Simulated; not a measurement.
# O2CuCa2Br2, PBE: a self-consistent calculation at fixed positions

Program: an electronic-structure code (development build), plane waves with its own PAW datasets. The cell is a crystal's, with a point defect. It was generated, and needn't be a real material.

## Input

Lengths are in Å, energies in eV and positions fractional. Keys for the starting density, mixing and convergence are left out.

```yaml
crystal:
  lattice:
    - [-0.040871, 3.832535, -0.026374]
    - [3.789274, -0.040871, -0.051465]
    - [1.988846, 1.954583, -8.597814]
  atoms:
    - { symbol: O, position: [0.000502, 0.998612, 0.999487] }
    - { symbol: Cu, position: [0.5003, 0.994373, 0.999751] }
    - { symbol: O, position: [0.003104, 0.493663, 0.001035] }
    - { symbol: Ca, position: [0.417402, 0.411021, 0.18059] }
    - { symbol: Ca, position: [0.598897, 0.594937, 0.817734] }
    - { symbol: Br, position: [0.186879, 0.177564, 0.651639] }
    - { symbol: Br, position: [0.829806, 0.841642, 0.340203] }
kpoints:
  mp_grid: { grid: [5, 5, 2], shift: [0.5, 0.5, 0.0] }
magnetization:
  spin_polarized: false
scf:
  occupations: { method: fermi_dirac }
  lower_state_search: "off"
hamiltonian:
  pseudopotentials: { kind: paw }
  xc: pbe
basis:
  ecutwfc: 420
```

## Result

- Free energy: -16961.4093 eV per cell, -2423.0585 eV per atom (its zero depends on the PAW datasets)
- Energy extrapolated to zero smearing: -16961.3924 eV per cell
- Valence electrons: 65
- k-points at the start of the run: 26
- Spin: not polarised

Electrons near each atom are the smooth valence density's integral over a sphere (radii in Å: O 0.95, Cu 1.40, Ca 1.40, Br 1.40). The spheres may overlap, only waves up to 11 Å⁻¹ are summed, and the values aren't ionic charges.

| Atom | Electrons |
|---|---|
| O 1 | 5.54 |
| Cu 2 | 19.15 |
| O 3 | 5.53 |
| Ca 4 | 8.64 |
| Ca 5 | 8.61 |
| Br 6 | 6.12 |
| Br 7 | 6.13 |

Long-wave Fourier components of the smooth valence density, as its integral over the cell times exp(-iG·r), in electrons:

| h k l | d, Å | Re | Im |
|---|---|---|---|
| 0 0 1 | 8.556 | 30.3 | -0.13 |
| 0 0 2 | 4.278 | 14.1 | -0.26 |
| 1 0 1 | 3.750 | -12.9 | 0.28 |
| 1 0 0 | 3.728 | -13.5 | 0.31 |
| 0 1 1 | 3.720 | 8.16 | 0.51 |
| 0 1 0 | 3.677 | 8.63 | 0.37 |
| 1 0 2 | 3.202 | -10.7 | -0.20 |
| 0 1 2 | 3.196 | 9.90 | 0.59 |
| 1 0 -1 | 3.160 | -10.5 | 0.36 |
| 0 1 -1 | 3.116 | 10.2 | 0.81 |
| 0 0 3 | 2.852 | 17.2 | 0.26 |
| 1 -1 0 | 2.723 | 1.06 | 0.42 |
| 1 1 1 | 2.665 | 0.72 | -1.54 |
| 1 -1 -1 | 2.602 | -11.9 | 0.57 |

This state isn't known to be the ground state.
